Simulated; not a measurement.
# Zr2Au, PBEsol with spin-orbit coupling: a self-consistent calculation at fixed positions

Program: an electronic-structure code (development build), plane waves with its own PAW datasets. The cell is a known structure type with other elements put in, at an estimated volume. It was generated, and needn't be a real material.

## Input

Lengths are in Å, energies in eV and positions fractional. Keys for the starting density, mixing and convergence are left out.

```yaml
crystal:
  lattice:
    - [0.0, 3.371176, 0.0]
    - [3.371176, 0.0, 0.0]
    - [1.685588, 1.685588, -5.5489]
  atoms:
    - { symbol: Zr, position: [0.3446, 0.3446, 0.3108] }
    - { symbol: Zr, position: [0.6554, 0.6554, 0.6892] }
    - { symbol: Au, position: [0.0, 0.0, 0.0] }
kpoints:
  mp_grid: { grid: [6, 6, 3], shift: [0.5, 0.5, 0.5] }
magnetization:
  noncollinear: true
  spin_orbit: true
scf:
  occupations: { method: fermi_dirac, width: 0.0681 }
hamiltonian:
  pseudopotentials: { kind: paw_fr }
  xc: pbesol
basis:
  ecutwfc: 420
```

## Result

- Free energy: -21304.0839 eV per cell, -7101.3613 eV per atom (its zero depends on the PAW datasets)
- Energy extrapolated to zero smearing: -21304.0637 eV per cell
- Valence electrons: 43
- k-points at the start of the run: 33
- Spin: spinor wavefunctions, with every site's spin moment under 0.01 μB

Electrons near each atom are the smooth valence density's integral over a sphere (radii in Å: Zr 1.40, Au 1.40). The spheres may overlap, only waves up to 11 Å⁻¹ are summed, and the values aren't ionic charges.

| Atom | Electrons |
|---|---|
| Zr 1 | 9.99 |
| Zr 2 | 9.99 |
| Au 3 | 17.99 |

Long-wave Fourier components of the smooth valence density, as its integral over the cell times exp(-iG·r), in electrons:

| h k l | d, Å | Re | Im |
|---|---|---|---|
| 0 0 1 | 5.549 | 9.17 | 0.00 |
| 0 1 0 | 3.226 | 5.30 | 0.00 |
| 0 1 1 | 3.226 | 5.30 | 0.00 |
| 1 0 0 | 3.226 | 5.30 | 0.00 |
| 1 0 1 | 3.226 | 5.30 | 0.00 |
| 0 0 2 | 2.774 | 3.20 | 0.00 |
| 0 1 2 | 2.492 | 18.5 | 0.00 |
| 0 1 -1 | 2.492 | 18.5 | 0.00 |
| 1 0 2 | 2.492 | 18.5 | 0.00 |
| 1 0 -1 | 2.492 | 18.5 | 0.00 |
| 1 1 1 | 2.384 | 17.6 | 0.00 |
| 1 -1 0 | 2.384 | 17.6 | 0.00 |
| 1 1 0 | 2.190 | 5.33 | 0.00 |
| 1 1 2 | 2.190 | 5.32 | 0.00 |

This state isn't known to be the ground state.
